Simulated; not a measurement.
# Tb2Ag2Sn2, PBE: a self-consistent calculation at fixed positions

Program: an electronic-structure code (development build), plane waves with its own PAW datasets. The cell is a known structure type with other elements put in, then strained and with its atoms displaced. It was generated, and needn't be a real material.

## Input

Lengths are in Å, energies in eV and positions fractional. Keys for the starting density, mixing and convergence are left out.

```yaml
crystal:
  lattice:
    - [2.331987, 4.163581, -0.015365]
    - [-2.379766, 4.191166, 0.018542]
    - [-0.053104, 0.002873, 7.402515]
  atoms:
    - { symbol: Tb, position: [0.991807, 0.004839, 0.007163] }
    - { symbol: Tb, position: [0.025271, 0.999952, 0.501499] }
    - { symbol: Ag, position: [0.386116, 0.313899, 0.705621] }
    - { symbol: Ag, position: [0.708721, 0.657591, 0.18641] }
    - { symbol: Sn, position: [0.300212, 0.370676, 0.301884] }
    - { symbol: Sn, position: [0.670989, 0.684499, 0.796609] }
kpoints:
  mp_grid: { grid: [5, 5, 3], shift: [0.5, 0.5, 0.5] }
magnetization:
  spin_polarized: false
scf:
  occupations: { method: fermi_dirac }
  lower_state_search: "off"
hamiltonian:
  pseudopotentials: { kind: paw }
  xc: pbe
basis:
  ecutwfc: 420
```

## Result

- Free energy: -47109.8458 eV per cell, -7851.6410 eV per atom (its zero depends on the PAW datasets)
- Energy extrapolated to zero smearing: -47108.9889 eV per cell
- Valence electrons: 104
- k-points at the start of the run: 38
- Spin: not polarised

Electrons near each atom are the smooth valence density's integral over a sphere (radii in Å: Tb 1.40, Ag 1.40, Sn 1.40). The spheres may overlap, only waves up to 11 Å⁻¹ are summed, and the values aren't ionic charges.

| Atom | Electrons |
|---|---|
| Tb 1 | 16.86 |
| Tb 2 | 16.85 |
| Ag 3 | 18.16 |
| Ag 4 | 18.20 |
| Sn 5 | 12.41 |
| Sn 6 | 12.38 |

Long-wave Fourier components of the smooth valence density, as its integral over the cell times exp(-iG·r), in electrons:

| h k l | d, Å | Re | Im |
|---|---|---|---|
| 0 0 1 | 7.402 | 1.59 | 0.22 |
| 1 1 0 | 4.177 | 2.17 | 2.15 |
| 0 1 0 | 4.124 | 2.94 | 0.25 |
| 1 0 0 | 4.083 | 4.73 | 2.45 |
| 0 0 2 | 3.701 | -11.1 | -8.21 |
| 1 1 1 | 3.639 | -10.3 | -7.58 |
| 1 1 -1 | 3.637 | 5.12 | -13.1 |
| 0 1 1 | 3.623 | 8.18 | 16.4 |
| 1 0 -1 | 3.594 | -3.85 | 24.8 |
| 0 1 -1 | 3.583 | -9.22 | 8.57 |
| 1 0 1 | 3.557 | 6.48 | 6.94 |
| 0 1 2 | 2.772 | 37.7 | 1.68 |
| 1 1 2 | 2.771 | 35.9 | -3.59 |
| 1 1 -2 | 2.769 | 38.1 | -6.86 |

This state isn't known to be the ground state.
